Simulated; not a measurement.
# V2Ti2O6, PBEsol: a self-consistent calculation at fixed positions

Program: an electronic-structure code (development build), plane waves with its own PAW datasets. The cell is a known structure type with other elements put in, at an estimated volume. It was generated, and needn't be a real material.

## Input

Lengths are in Å, energies in eV and positions fractional. Keys for the starting density, mixing and convergence are left out.

```yaml
crystal:
  lattice:
    - [2.48368826, 4.30187442, 0.0]
    - [-2.48368826, 4.30187442, 0.0]
    - [-2.48368826, 1.43395515, 4.55260528]
  atoms:
    - { symbol: V, position: [0.35986, 0.28028, 0.07958] }
    - { symbol: V, position: [0.64014, 0.71972, 0.92042] }
    - { symbol: Ti, position: [0.1459, 0.7082, 0.4377] }
    - { symbol: Ti, position: [0.8541, 0.2918, 0.5623] }
    - { symbol: O, position: [0.5649, 0.21076, 0.73725] }
    - { symbol: O, position: [0.22434, 0.82765, 0.73725] }
    - { symbol: O, position: [0.94801, 0.48709, 0.73725] }
    - { symbol: O, position: [0.4351, 0.78924, 0.26275] }
    - { symbol: O, position: [0.77566, 0.17235, 0.26275] }
    - { symbol: O, position: [0.05199, 0.51291, 0.26275] }
kpoints:
  mp_grid: { grid: [5, 5, 4], shift: [0.0, 0.0, 0.5] }
magnetization:
  spin_polarized: false
scf:
  occupations: { method: fermi_dirac }
  lower_state_search: "off"
hamiltonian:
  pseudopotentials: { kind: paw }
  xc: pbesol
basis:
  ecutwfc: 420
```

## Result

- Free energy: -14093.2361 eV per cell, -1409.3236 eV per atom (its zero depends on the PAW datasets)
- Energy extrapolated to zero smearing: -14093.1508 eV per cell
- Valence electrons: 86
- k-points at the start of the run: 50
- Spin: not polarised

Electrons near each atom are the smooth valence density's integral over a sphere (radii in Å: V 1.40, Ti 1.40, O 0.95). The spheres may overlap, only waves up to 11 Å⁻¹ are summed, and the values aren't ionic charges.

| Atom | Electrons |
|---|---|
| V 1 | 12.65 |
| V 2 | 12.65 |
| Ti 3 | 12.58 |
| Ti 4 | 12.58 |
| O 5 | 5.80 |
| O 6 | 5.80 |
| O 7 | 5.80 |
| O 8 | 5.80 |
| O 9 | 5.80 |
| O 10 | 5.80 |

Long-wave Fourier components of the smooth valence density, as its integral over the cell times exp(-iG·r), in electrons:

| h k l | d, Å | Re | Im |
|---|---|---|---|
| 0 0 1 | 4.553 | -1.50 | 0.00 |
| 1 1 0 | 4.103 | 0.07 | 0.00 |
| 0 1 1 | 4.103 | 0.07 | 0.00 |
| 1 0 0 | 4.103 | 0.07 | 0.00 |
| 1 1 1 | 3.640 | -10.6 | 0.00 |
| 0 1 0 | 3.640 | -10.6 | 0.00 |
| 1 0 -1 | 3.640 | -10.6 | 0.00 |
| 0 1 2 | 2.674 | -23.5 | 0.00 |
| 1 0 1 | 2.674 | -23.5 | 0.00 |
| 1 1 -1 | 2.674 | -23.5 | 0.00 |
| 1 2 1 | 2.484 | 15.4 | 0.00 |
| 1 -1 -1 | 2.484 | 15.4 | 0.00 |
| 2 1 0 | 2.484 | 15.4 | 0.00 |
| 1 1 2 | 2.306 | 1.55 | 0.00 |

This state isn't known to be the ground state.
